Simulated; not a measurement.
# Cu2N2Gd, r2SCAN +U: a self-consistent calculation at fixed positions

Program: an electronic-structure code (development build), plane waves with its own PAW datasets. The cell is a known structure type with other elements put in, then strained and with its atoms displaced. It was generated, and needn't be a real material.

## Input

Lengths are in Å, energies in eV and positions fractional. Keys for the starting density, mixing and convergence are left out.

```yaml
crystal:
  lattice:
    - [0.069519, 3.573871, 0.079052]
    - [3.617606, 0.069519, 0.051547]
    - [1.777893, 1.720985, -4.672172]
  atoms:
    - { symbol: Cu, position: [0.764808, 0.239042, 0.504822] }
    - { symbol: Cu, position: [0.245343, 0.753488, 0.52403] }
    - { symbol: "N", position: [0.357542, 0.368571, 0.279926] }
    - { symbol: "N", position: [0.641329, 0.622385, 0.739652] }
    - { symbol: Gd, position: [0.008629, 0.008245, 0.011512] }
kpoints:
  mp_grid: { grid: [5, 5, 4], shift: [0.0, 0.0, 0.0] }
magnetization:
  spin_polarized: false
scf:
  occupations: { method: fermi_dirac }
hamiltonian:
  pseudopotentials: { kind: paw }
  xc: r2scan
  hubbard:
    projectors: all-electron-ortho-atomic
    sites:
      - { species: Cu, l: d, u: 5.37, j: 1.0 }
      - { species: Gd, l: f, u: 6.28, j: 0.53 }
basis:
  ecutwfc: 500
```

## Result

- Free energy: -23368.4002 eV per cell, -4673.6800 eV per atom (its zero depends on the PAW datasets)
- Energy extrapolated to zero smearing: -23368.3566 eV per cell
- Valence electrons: 66
- k-points at the start of the run: 51
- Spin: not polarised

Electrons near each atom are the smooth valence density's integral over a sphere (radii in Å: Cu 1.40, N 1.02, Gd 1.40). The spheres may overlap, only waves up to 11 Å⁻¹ are summed, and the values aren't ionic charges.

| Atom | Electrons |
|---|---|
| Cu 1 | 19.13 |
| Cu 2 | 19.14 |
| N 3 | 4.67 |
| N 4 | 4.69 |
| Gd 5 | 15.92 |

Eigenvalues of the Hubbard occupation matrices (for one spin):

- Cu 1 3d: 0.94 0.96 0.97 0.98 0.99
- Cu 2 3d: 0.94 0.96 0.97 0.98 0.99
- Gd 5 4f: 0.00 0.00 0.00 0.95 0.98 0.98 0.99

Long-wave Fourier components of the smooth valence density, as its integral over the cell times exp(-iG·r), in electrons:

| h k l | d, Å | Re | Im |
|---|---|---|---|
| 0 0 1 | 4.733 | -20.6 | 2.10 |
| 0 1 0 | 3.407 | 7.87 | -0.73 |
| 1 0 0 | 3.388 | 8.86 | -0.71 |
| 0 1 1 | 3.347 | 3.63 | -1.06 |
| 1 0 1 | 3.294 | 6.24 | -1.14 |
| 1 1 1 | 2.589 | -12.0 | 0.86 |
| 1 -1 0 | 2.493 | -11.9 | 1.30 |
| 1 0 -1 | 2.416 | 10.0 | 0.26 |
| 0 1 -1 | 2.409 | 13.2 | 0.60 |
| 0 0 2 | 2.366 | 28.3 | -5.19 |
| 0 1 2 | 2.346 | 16.7 | -2.71 |
| 1 1 0 | 2.321 | 33.2 | -1.11 |
| 1 0 2 | 2.316 | 10.6 | -1.78 |
| 1 1 2 | 2.225 | 31.2 | -6.53 |

This state isn't known to be the ground state.
